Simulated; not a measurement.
# SnSe4Ag2Hg, a composed functional: a self-consistent calculation at fixed positions

Program: an electronic-structure code (development build), plane waves with its own PAW datasets. The cell is a known structure type with other elements put in, then strained and with its atoms displaced. It was generated, and needn't be a real material.

## Input

Lengths are in Å, energies in eV and positions fractional. Keys for the starting density, mixing and convergence are left out.

```yaml
crystal:
  lattice:
    - [-0.008344, 5.872903, -0.054006]
    - [6.015465, -0.008344, -0.083632]
    - [3.085472, 2.985175, -5.889414]
  atoms:
    - { symbol: Sn, position: [0.50213, 0.476077, 0.011377] }
    - { symbol: Se, position: [0.409124, 0.381826, 0.734761] }
    - { symbol: Se, position: [0.588403, 0.088172, 0.295387] }
    - { symbol: Se, position: [0.89902, 0.872662, 0.704149] }
    - { symbol: Se, position: [0.087509, 0.569171, 0.309427] }
    - { symbol: Ag, position: [0.75951, 0.300923, 0.480547] }
    - { symbol: Ag, position: [0.260654, 0.758183, 0.501945] }
    - { symbol: Hg, position: [0.978873, 0.000429, 0.99999] }
kpoints:
  mp_grid: { grid: [2, 2, 2], shift: [0, 0, 0] }
magnetization:
  spin_polarized: false
scf:
  occupations: { method: fermi_dirac }
hamiltonian:
  pseudopotentials: { kind: paw }
  xc:
    exchange: pbe
    correlation: pbe
    exx: { coeff: 0.236, omega: 0.131 }
basis:
  ecutwfc: 420
```

## Result

The hybrid ran on the mesh above. Its free energy and density were then corrected to a 4×4×3 mesh, by adding the change that a PBE run showed between the two meshes.

- Free energy: -56912.5820 eV per cell, -7114.0728 eV per atom (its zero depends on the PAW datasets)
- Valence electrons: 136
- k-points at the start of the run: 8
- Spin: not polarised

Electrons near each atom are the smooth valence density's integral over a sphere (radii in Å: Sn 1.40, Se 1.40, Ag 1.40, Hg 1.40). The spheres may overlap, only waves up to 11 Å⁻¹ are summed, and the values aren't ionic charges.

| Atom | Electrons |
|---|---|
| Sn 1 | 12.16 |
| Se 2 | 15.22 |
| Se 3 | 15.34 |
| Se 4 | 15.13 |
| Se 5 | 15.62 |
| Ag 6 | 18.72 |
| Ag 7 | 18.52 |
| Hg 8 | 18.48 |

Long-wave Fourier components of the smooth valence density, as its integral over the cell times exp(-iG·r), in electrons:

| h k l | d, Å | Re | Im |
|---|---|---|---|
| 0 0 1 | 5.818 | -19.1 | -1.77 |
| 0 1 1 | 5.404 | 5.59 | -3.76 |
| 0 1 0 | 5.282 | 0.07 | -1.75 |
| 1 0 1 | 5.282 | 4.59 | 1.51 |
| 1 0 0 | 5.204 | 4.93 | 3.13 |
| 1 -1 0 | 4.208 | -5.02 | -6.05 |
| 1 1 1 | 4.195 | -4.65 | 13.6 |
| 1 1 2 | 3.457 | 51.2 | -48.1 |
| 1 -1 -1 | 3.420 | 48.0 | -41.8 |
| 1 -1 1 | 3.399 | 56.9 | 49.5 |
| 1 1 0 | 3.351 | 41.2 | 39.2 |
| 0 1 2 | 3.302 | 8.81 | -2.41 |
| 1 0 2 | 3.264 | 7.14 | 0.80 |
| 0 1 -1 | 3.219 | 11.2 | -4.42 |

This state isn't known to be the ground state.
